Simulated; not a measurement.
# Ba2WO6Co, a composed functional: a self-consistent calculation at fixed positions

Program: an electronic-structure code (development build), plane waves with its own PAW datasets. The cell is a known structure type with other elements put in, at an estimated volume. It was generated, and needn't be a real material.

## Input

Lengths are in Å, energies in eV and positions fractional. Keys for the starting density, mixing and convergence are left out.

```yaml
crystal:
  lattice:
    - [0.0, 4.025599, 4.025599]
    - [4.025599, 0.0, 4.025599]
    - [4.025599, 4.025599, 0.0]
  atoms:
    - { symbol: Ba, position: [0.25, 0.25, 0.25] }
    - { symbol: Ba, position: [0.75, 0.75, 0.75] }
    - { symbol: W, position: [0.0, 0.0, 0.0] }
    - { symbol: O, position: [0.7682, 0.2318, 0.2318] }
    - { symbol: O, position: [0.2318, 0.7682, 0.2318] }
    - { symbol: O, position: [0.2318, 0.7682, 0.7682] }
    - { symbol: O, position: [0.7682, 0.2318, 0.7682] }
    - { symbol: O, position: [0.2318, 0.2318, 0.7682] }
    - { symbol: O, position: [0.7682, 0.7682, 0.2318] }
    - { symbol: Co, position: [0.5, 0.5, 0.5] }
kpoints:
  mp_grid: { grid: [4, 4, 4], shift: [0.0, 0.0, 0.0] }
magnetization:
  spin_polarized: false
scf:
  occupations: { method: fermi_dirac }
  lower_state_search: "off"
hamiltonian:
  pseudopotentials: { kind: paw }
  xc: { exchange: slater, correlation: vwn5 }
basis:
  ecutwfc: 420
```

## Result

- Free energy: -30093.8892 eV per cell, -3009.3889 eV per atom (its zero depends on the PAW datasets)
- Energy extrapolated to zero smearing: -30093.8085 eV per cell
- Valence electrons: 87
- k-points at the start of the run: 8
- Spin: not polarised

Electrons near each atom are the smooth valence density's integral over a sphere (radii in Å: Ba 1.40, W 1.40, O 0.95, Co 1.39). The spheres may overlap, only waves up to 11 Å⁻¹ are summed, and the values aren't ionic charges.

| Atom | Electrons |
|---|---|
| Ba 1 | 7.38 |
| Ba 2 | 7.38 |
| W 3 | 14.19 |
| O 4 | 5.74 |
| O 5 | 5.74 |
| O 6 | 5.74 |
| O 7 | 5.74 |
| O 8 | 5.74 |
| O 9 | 5.74 |
| Co 10 | 16.39 |

Long-wave Fourier components of the smooth valence density, as its integral over the cell times exp(-iG·r), in electrons:

| h k l | d, Å | Re | Im |
|---|---|---|---|
| 0 0 1 | 4.648 | -0.83 | 0.00 |
| 0 1 0 | 4.648 | -0.83 | 0.00 |
| 1 0 0 | 4.648 | -0.83 | 0.00 |
| 1 1 1 | 4.648 | -0.83 | 0.00 |
| 0 1 1 | 4.026 | 23.4 | 0.00 |
| 1 0 1 | 4.026 | 23.4 | 0.00 |
| 1 1 0 | 4.026 | 23.4 | 0.00 |
| 0 1 -1 | 2.846 | 16.9 | 0.00 |
| 1 0 -1 | 2.846 | 16.9 | 0.00 |
| 1 1 2 | 2.846 | 16.9 | 0.00 |
| 1 2 1 | 2.846 | 16.9 | 0.00 |
| 1 -1 0 | 2.846 | 16.9 | 0.00 |
| 2 1 1 | 2.846 | 16.9 | 0.00 |
| 0 1 2 | 2.428 | -6.46 | 0.00 |

This state isn't known to be the ground state.
